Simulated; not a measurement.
# Ni4C2, r2SCAN: a self-consistent calculation at fixed positions

Program: an electronic-structure code (development build), plane waves with its own PAW datasets. The cell is a known structure type with other elements put in, at an estimated volume. It was generated, and needn't be a real material.

## Input

Lengths are in Å, energies in eV and positions fractional. Keys for the starting density, mixing and convergence are left out.

```yaml
crystal:
  lattice:
    - [2.859716, 0.0, 0.0]
    - [0.0, 4.389425, 0.0]
    - [0.0, 0.0, 4.314598]
  atoms:
    - { symbol: Ni, position: [0.0, 0.347, 0.258] }
    - { symbol: Ni, position: [0.5, 0.153, 0.758] }
    - { symbol: Ni, position: [0.0, 0.653, 0.742] }
    - { symbol: Ni, position: [0.5, 0.847, 0.242] }
    - { symbol: C, position: [0.0, 0.0, 0.0] }
    - { symbol: C, position: [0.5, 0.5, 0.5] }
kpoints:
  mp_grid: { grid: [6, 4, 4], shift: [0.0, 0.5, 0.0] }
magnetization:
  spin_polarized: false
scf:
  occupations: { method: fermi_dirac }
  lower_state_search: "off"
hamiltonian:
  pseudopotentials: { kind: paw }
  xc: r2scan
basis:
  ecutwfc: 500
```

## Result

- Free energy: -23883.2702 eV per cell, -3980.5450 eV per atom (its zero depends on the PAW datasets)
- Energy extrapolated to zero smearing: -23883.2380 eV per cell
- Valence electrons: 80
- k-points at the start of the run: 24
- Spin: not polarised

Electrons near each atom are the smooth valence density's integral over a sphere (radii in Å: Ni 1.38, C 1.06). The spheres may overlap, only waves up to 11 Å⁻¹ are summed, and the values aren't ionic charges.

| Atom | Electrons |
|---|---|
| Ni 1 | 18.58 |
| Ni 2 | 18.58 |
| Ni 3 | 18.58 |
| Ni 4 | 18.58 |
| C 5 | 4.23 |
| C 6 | 4.23 |

Long-wave Fourier components of the smooth valence density, as its integral over the cell times exp(-iG·r), in electrons:

| h k l | d, Å | Re | Im |
|---|---|---|---|
| 0 1 1 | 3.077 | 6.32 | 0.00 |
| 0 1 -1 | 3.077 | 6.32 | 0.00 |
| 1 1 0 | 2.396 | -24.0 | 0.00 |
| 1 -1 0 | 2.396 | -24.0 | 0.00 |
| 1 0 1 | 2.384 | 1.02 | 0.00 |
| 1 0 -1 | 2.384 | 1.02 | 0.00 |
| 0 2 0 | 2.195 | -12.5 | 0.00 |
| 0 0 2 | 2.157 | -41.4 | 0.00 |
| 1 1 1 | 2.095 | -35.7 | 0.00 |
| 1 1 -1 | 2.095 | 35.7 | 0.00 |
| 1 -1 1 | 2.095 | 35.7 | 0.00 |
| 1 -1 -1 | 2.095 | -35.7 | 0.00 |
| 0 2 1 | 1.956 | 38.5 | 0.00 |
| 0 2 -1 | 1.956 | -38.5 | 0.00 |

This state isn't known to be the ground state.
